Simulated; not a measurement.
# Se4Cm2, PBE0: a self-consistent calculation at fixed positions

Program: an electronic-structure code (development build), plane waves with its own PAW datasets. The cell is strained, with displaced atoms. It was generated, and needn't be a real material.

## Input

Lengths are in Å, energies in eV and positions fractional. Keys for the starting density, mixing and convergence are left out.

```yaml
crystal:
  lattice:
    - [4.244349, 0.115467, -0.04453]
    - [0.115467, 4.216693, 0.022708]
    - [-0.090984, 0.046398, 8.502031]
  atoms:
    - { symbol: Se, position: [0.983305, 0.035487, 0.956457] }
    - { symbol: Se, position: [0.417744, 0.528039, 0.966117] }
    - { symbol: Se, position: [0.476924, 0.017239, 0.669555] }
    - { symbol: Se, position: [0.993019, 0.461083, 0.404032] }
    - { symbol: Cm, position: [0.426677, 0.115782, 0.277133], spin: 7.0 }
    - { symbol: Cm, position: [0.992639, 0.585368, 0.741913], spin: 7.0 }
kpoints:
  mp_grid: { grid: [4, 4, 2], shift: [0, 0, 0] }
magnetization:
  spin_polarized: true
scf:
  occupations: { method: gaussian, width: 0.0718 }
hamiltonian:
  pseudopotentials: { kind: paw }
  xc: pbe0
basis:
  ecutwfc: 420
```

## Result

- Free energy: -54265.1046 eV per cell, -9044.1841 eV per atom (its zero depends on the PAW datasets)
- Energy extrapolated to zero smearing: -54265.1046 eV per cell
- Valence electrons: 100
- k-points at the start of the run: 20
- Spin: collinear
- Total spin moment of the cell: about 13.4 μB

Electrons near each atom are the smooth valence density's integral over a sphere (radii in Å: Se 1.40, Cm 1.40). The spheres may overlap, only waves up to 11 Å⁻¹ are summed, and the values aren't ionic charges. The spin moments are the program's own, from other spheres that don't overlap.

| Atom | Electrons | Spin moment, μB |
|---|---|---|
| Se 1 | 15.06 | -0.17 |
| Se 2 | 15.05 | -0.18 |
| Se 3 | 15.13 | -0.08 |
| Se 4 | 15.20 | -0.06 |
| Cm 5 | 15.23 | 6.63 |
| Cm 6 | 15.48 | 6.56 |

Long-wave Fourier components of the smooth valence density, as its integral over the cell times exp(-iG·r), in electrons:

| h k l | d, Å | Re | Im |
|---|---|---|---|
| 0 0 1 | 8.500 | 5.92 | 12.3 |
| 0 0 2 | 4.250 | -3.68 | 16.1 |
| 1 0 0 | 4.239 | 3.18 | -11.4 |
| 0 1 0 | 4.212 | -1.31 | -7.03 |
| 1 0 -1 | 3.827 | 1.12 | -8.54 |
| 0 1 1 | 3.792 | -11.3 | 3.57 |
| 1 0 1 | 3.761 | -4.49 | 1.56 |
| 0 1 -1 | 3.756 | 16.5 | 3.74 |
| 1 1 0 | 3.073 | -18.5 | 6.05 |
| 1 0 -2 | 3.034 | 7.43 | -16.8 |
| 0 1 2 | 3.009 | -4.13 | -14.4 |
| 0 1 -2 | 2.974 | -13.2 | 15.3 |
| 1 0 2 | 2.969 | 10.0 | 17.9 |
| 1 -1 0 | 2.909 | -13.6 | -3.87 |

This state isn't known to be the ground state. An open f shell has many self-consistent states, and a run often ends in a higher one.
